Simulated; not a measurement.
# In5YbRh, PBE: a self-consistent calculation at fixed positions

Program: an electronic-structure code (development build), plane waves with its own PAW datasets. The cell matches entry 1536989 of the Crystallography Open Database, at 1.018 times its volume per atom.

## Input

Lengths are in Å, energies in eV and positions fractional. Keys for the starting density, mixing and convergence are left out.

```yaml
crystal:
  lattice:
    - [4.62208546, 0.0, 0.0]
    - [0.0, 4.62208546, 0.0]
    - [0.0, 0.0, 7.48554143]
  symmetry: { detect: false, time_reversal: true }
  atoms:
    - { symbol: In, position: [0.5, 0.5, 0.0] }
    - { symbol: Yb, position: [0.0, 0.0, 0.0], spin: 1.0 }
    - { symbol: Rh, position: [0.0, 0.0, 0.5], spin: 1.0 }
    - { symbol: In, position: [0.5, 0.0, 0.30078] }
    - { symbol: In, position: [0.0, 0.5, 0.30078] }
    - { symbol: In, position: [0.5, 0.0, 0.69922] }
    - { symbol: In, position: [0.0, 0.5, 0.69922] }
kpoints:
  mp_grid: { grid: [4, 4, 3], shift: [0.5, 0.5, 0.5] }
magnetization:
  spin_polarized: true
scf:
  occupations: { method: fermi_dirac }
  lower_state_search: "off"
hamiltonian:
  pseudopotentials: { kind: paw }
  xc: pbe
basis:
  ecutwfc: 420
```

## Result

- Free energy: -48189.9790 eV per cell, -6884.2827 eV per atom (its zero depends on the PAW datasets)
- Energy extrapolated to zero smearing: -48189.8995 eV per cell
- Valence electrons: 106
- k-points at the start of the run: 24
- Spin: collinear, with every site's spin moment under 0.01 μB

Electrons near each atom are the smooth valence density's integral over a sphere (radii in Å: In 1.40, Yb 1.40, Rh 1.40). The spheres may overlap, only waves up to 11 Å⁻¹ are summed, and the values aren't ionic charges.

| Atom | Electrons |
|---|---|
| In 1 | 11.50 |
| Yb 2 | 22.08 |
| Rh 3 | 16.35 |
| In 4 | 11.53 |
| In 5 | 11.53 |
| In 6 | 11.53 |
| In 7 | 11.53 |

Long-wave Fourier components of the smooth valence density, as its integral over the cell times exp(-iG·r), in electrons:

| h k l | d, Å | Re | Im |
|---|---|---|---|
| 0 0 1 | 7.486 | 3.55 | 0.00 |
| 0 1 0 | 4.622 | 23.9 | 0.00 |
| 1 0 0 | 4.622 | 23.9 | 0.00 |
| 0 1 1 | 3.933 | -3.41 | 0.00 |
| 0 1 -1 | 3.933 | -3.41 | 0.00 |
| 1 0 1 | 3.933 | -3.41 | 0.00 |
| 1 0 -1 | 3.933 | -3.41 | 0.00 |
| 0 0 2 | 3.743 | 11.3 | 0.00 |
| 1 1 0 | 3.268 | 4.33 | 0.00 |
| 1 -1 0 | 3.268 | 4.33 | 0.00 |
| 1 1 1 | 2.995 | 22.6 | 0.00 |
| 1 1 -1 | 2.995 | 22.6 | 0.00 |
| 1 -1 1 | 2.995 | 22.6 | 0.00 |
| 1 -1 -1 | 2.995 | 22.6 | 0.00 |

This state isn't known to be the ground state.
